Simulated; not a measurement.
# Ba4Ag4Zn2, a composed functional: a self-consistent calculation at fixed positions

Program: an electronic-structure code (development build), plane waves with its own PAW datasets. The cell is a known structure type with other elements put in, at an estimated volume. It was generated, and needn't be a real material.

## Input

Lengths are in Å, energies in eV and positions fractional. Keys for the starting density, mixing and convergence are left out.

```yaml
crystal:
  lattice:
    - [0.0, 0.0, 6.73397]
    - [6.803789, -3.457702, 3.366985]
    - [6.803789, 3.457702, -3.366985]
  atoms:
    - { symbol: Ba, position: [0.29327, 0.07086, 0.6574] }
    - { symbol: Ba, position: [0.70673, 0.92914, 0.3426] }
    - { symbol: Ba, position: [0.20673, 0.6574, 0.07086] }
    - { symbol: Ba, position: [0.79327, 0.3426, 0.92914] }
    - { symbol: Ag, position: [0.28871, 0.82502, 0.40244] }
    - { symbol: Ag, position: [0.71129, 0.17498, 0.59756] }
    - { symbol: Ag, position: [0.21129, 0.40244, 0.82502] }
    - { symbol: Ag, position: [0.78871, 0.59756, 0.17498] }
    - { symbol: Zn, position: [0.25, 0.5, 0.5] }
    - { symbol: Zn, position: [0.75, 0.5, 0.5] }
kpoints:
  mp_grid: { grid: [2, 2, 2], shift: [0, 0, 0] }
magnetization:
  spin_polarized: false
scf:
  occupations: { method: fermi_dirac }
hamiltonian:
  pseudopotentials: { kind: paw }
  xc:
    exchange: pbe
    correlation: pbe
    exx: [{ coeff: 0.184, omega: 0.935 }, { coeff: 0.105 }]
basis:
  ecutwfc: 420
```

## Result

The hybrid ran on the mesh above. Its free energy and density were then corrected to a 4×3×3 mesh, by adding the change that a PBE run showed between the two meshes.

- Free energy: -60819.5912 eV per cell, -6081.9591 eV per atom (its zero depends on the PAW datasets)
- Valence electrons: 140
- k-points at the start of the run: 5
- Spin: not polarised

Electrons near each atom are the smooth valence density's integral over a sphere (radii in Å: Ba 1.40, Ag 1.40, Zn 1.40). The spheres may overlap, only waves up to 11 Å⁻¹ are summed, and the values aren't ionic charges.

| Atom | Electrons |
|---|---|
| Ba 1 | 7.38 |
| Ba 2 | 7.38 |
| Ba 3 | 7.38 |
| Ba 4 | 7.38 |
| Ag 5 | 18.11 |
| Ag 6 | 18.11 |
| Ag 7 | 18.11 |
| Ag 8 | 18.11 |
| Zn 9 | 11.25 |
| Zn 10 | 11.25 |

Long-wave Fourier components of the smooth valence density, as its integral over the cell times exp(-iG·r), in electrons:

| h k l | d, Å | Re | Im |
|---|---|---|---|
| 0 1 1 | 6.804 | 27.8 | 0.00 |
| 0 0 1 | 6.165 | -29.1 | 0.00 |
| 0 1 0 | 6.165 | -29.1 | 0.00 |
| 1 1 1 | 3.936 | -37.8 | 0.00 |
| 1 -1 -1 | 3.936 | 37.8 | 0.00 |
| 1 0 -2 | 3.936 | -37.8 | 0.00 |
| 1 2 0 | 3.936 | 37.8 | 0.00 |
| 0 1 2 | 3.793 | -15.7 | 0.00 |
| 0 2 1 | 3.793 | -15.7 | 0.00 |
| 0 1 -1 | 3.458 | -45.8 | 0.00 |
| 0 2 2 | 3.402 | -50.9 | 0.00 |
| 2 1 -1 | 3.367 | 53.1 | 0.00 |
| 0 0 2 | 3.083 | 12.3 | 0.00 |
| 0 2 0 | 3.083 | 12.3 | 0.00 |

This state isn't known to be the ground state.
